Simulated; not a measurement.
# Pt2NdSi2, r2SCAN: a self-consistent calculation at fixed positions

Program: an electronic-structure code (development build), plane waves with its own PAW datasets. The cell is a known structure type with other elements put in, at an estimated volume. It was generated, and needn't be a real material.

## Input

Lengths are in Å, energies in eV and positions fractional. Keys for the starting density, mixing and convergence are left out.

```yaml
crystal:
  lattice:
    - [0.0, 4.203701, 0.0]
    - [4.203701, 0.0, 0.0]
    - [2.10185, 2.10185, -4.946325]
  atoms:
    - { symbol: Pt, position: [0.75, 0.25, 0.5] }
    - { symbol: Pt, position: [0.25, 0.75, 0.5] }
    - { symbol: Nd, position: [0.0, 0.0, 0.0] }
    - { symbol: Si, position: [0.375, 0.375, 0.25] }
    - { symbol: Si, position: [0.625, 0.625, 0.75] }
kpoints:
  mp_grid: { grid: [5, 5, 4], shift: [0.5, 0.5, 0.0] }
magnetization:
  spin_polarized: false
scf:
  occupations: { method: gaussian, width: 0.0647 }
  lower_state_search: standard
hamiltonian:
  pseudopotentials: { kind: paw }
  xc: r2scan
basis:
  ecutwfc: 500
```

## Result

- Free energy: -33699.3960 eV per cell, -6739.8792 eV per atom (its zero depends on the PAW datasets)
- Energy extrapolated to zero smearing: -33699.3816 eV per cell
- Valence electrons: 58
- k-points at the start of the run: 33
- Spin: not polarised

Electrons near each atom are the smooth valence density's integral over a sphere (radii in Å: Pt 1.40, Nd 1.40, Si 1.40). The spheres may overlap, only waves up to 11 Å⁻¹ are summed, and the values aren't ionic charges.

| Atom | Electrons |
|---|---|
| Pt 1 | 17.30 |
| Pt 2 | 17.30 |
| Nd 3 | 11.52 |
| Si 4 | 3.82 |
| Si 5 | 3.82 |

Long-wave Fourier components of the smooth valence density, as the integral over the cell of the density times exp(-iG·r), in electrons:

| h k l | d, Å | Re | Im |
|---|---|---|---|
| 0 0 1 | 4.946 | -19.4 | 0.00 |
| 0 1 1 | 3.869 | 5.89 | 0.00 |
| 1 0 1 | 3.869 | 5.89 | 0.00 |
| 0 1 0 | 3.869 | 5.89 | 0.00 |
| 1 0 0 | 3.869 | 5.89 | 0.00 |
| 1 1 1 | 2.973 | -13.2 | 0.00 |
| 1 -1 0 | 2.973 | -13.2 | 0.00 |
| 0 1 2 | 2.595 | 6.15 | 0.00 |
| 0 1 -1 | 2.595 | 6.15 | 0.00 |
| 1 0 2 | 2.595 | 6.15 | 0.00 |
| 1 0 -1 | 2.595 | 6.15 | 0.00 |
| 1 1 2 | 2.548 | 23.4 | 0.00 |
| 1 -1 1 | 2.548 | 23.4 | 0.00 |
| 1 -1 -1 | 2.548 | 23.4 | 0.00 |

This state isn't known to be the ground state. Spin polarisation was switched off, and a magnetic state may lie much lower.
